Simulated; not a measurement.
# Cl6Ti2, PBE: a self-consistent calculation at fixed positions

Program: an electronic-structure code (development build), plane waves with its own PAW datasets. The cell is a known structure type with other elements put in, then strained and with its atoms displaced. It was generated, and needn't be a real material.

## Input

Lengths are in Å, energies in eV and positions fractional. Keys for the starting density, mixing and convergence are left out.

```yaml
crystal:
  lattice:
    - [6.136833, 0.080148, -0.094359]
    - [3.133591, 5.42125, 0.031711]
    - [2.982646, 1.919515, 5.774425]
  atoms:
    - { symbol: Cl, position: [0.096358, 0.903522, 0.805207] }
    - { symbol: Cl, position: [0.876936, 0.070226, 0.243662] }
    - { symbol: Cl, position: [0.228849, 0.439518, 0.240776] }
    - { symbol: Cl, position: [0.710006, 0.592571, 0.729321] }
    - { symbol: Ti, position: [0.361495, 0.795286, 0.005889] }
    - { symbol: Ti, position: [0.65891, 0.177724, 0.977623] }
    - { symbol: Cl, position: [0.553865, 0.770539, 0.248008] }
    - { symbol: Cl, position: [0.414414, 0.198824, 0.804179] }
kpoints:
  mp_grid: { grid: [4, 4, 3], shift: [0.5, 0.0, 0.0] }
magnetization:
  spin_polarized: false
scf:
  occupations: { method: fermi_dirac }
  lower_state_search: "off"
hamiltonian:
  pseudopotentials: { kind: paw }
  xc: pbe
basis:
  ecutwfc: 420
```

## Result

- Free energy: -11488.0017 eV per cell, -1436.0002 eV per atom (its zero depends on the PAW datasets)
- Energy extrapolated to zero smearing: -11487.8803 eV per cell
- Valence electrons: 66
- k-points at the start of the run: 24
- Spin: not polarised

Electrons near each atom are the smooth valence density's integral over a sphere (radii in Å: Cl 1.28, Ti 1.40). The spheres may overlap, only waves up to 11 Å⁻¹ are summed, and the values aren't ionic charges.

| Atom | Electrons |
|---|---|
| Cl 1 | 6.33 |
| Cl 2 | 6.23 |
| Cl 3 | 6.23 |
| Cl 4 | 6.24 |
| Ti 5 | 11.15 |
| Ti 6 | 11.00 |
| Cl 7 | 6.25 |
| Cl 8 | 6.35 |

Long-wave Fourier components of the smooth valence density, as its integral over the cell times exp(-iG·r), in electrons:

| h k l | d, Å | Re | Im |
|---|---|---|---|
| 0 0 1 | 5.791 | 23.8 | 0.19 |
| 1 1 1 | 5.124 | 13.1 | 2.24 |
| 1 0 0 | 5.106 | -13.5 | 0.32 |
| 0 1 0 | 5.094 | 9.14 | 2.58 |
| 0 1 1 | 4.635 | 10.6 | 0.70 |
| 1 1 0 | 4.610 | 9.52 | 0.28 |
| 1 0 1 | 4.419 | -11.3 | -3.41 |
| 1 0 -1 | 3.427 | -8.37 | -0.36 |
| 1 1 2 | 3.357 | 4.18 | 2.18 |
| 0 1 -1 | 3.330 | 6.18 | -1.28 |
| 1 2 1 | 3.131 | 3.86 | 1.21 |
| 2 1 1 | 3.066 | -1.78 | 1.85 |
| 1 -1 0 | 3.061 | -6.52 | 3.20 |
| 0 1 2 | 2.959 | 7.82 | 3.26 |

This state isn't known to be the ground state.
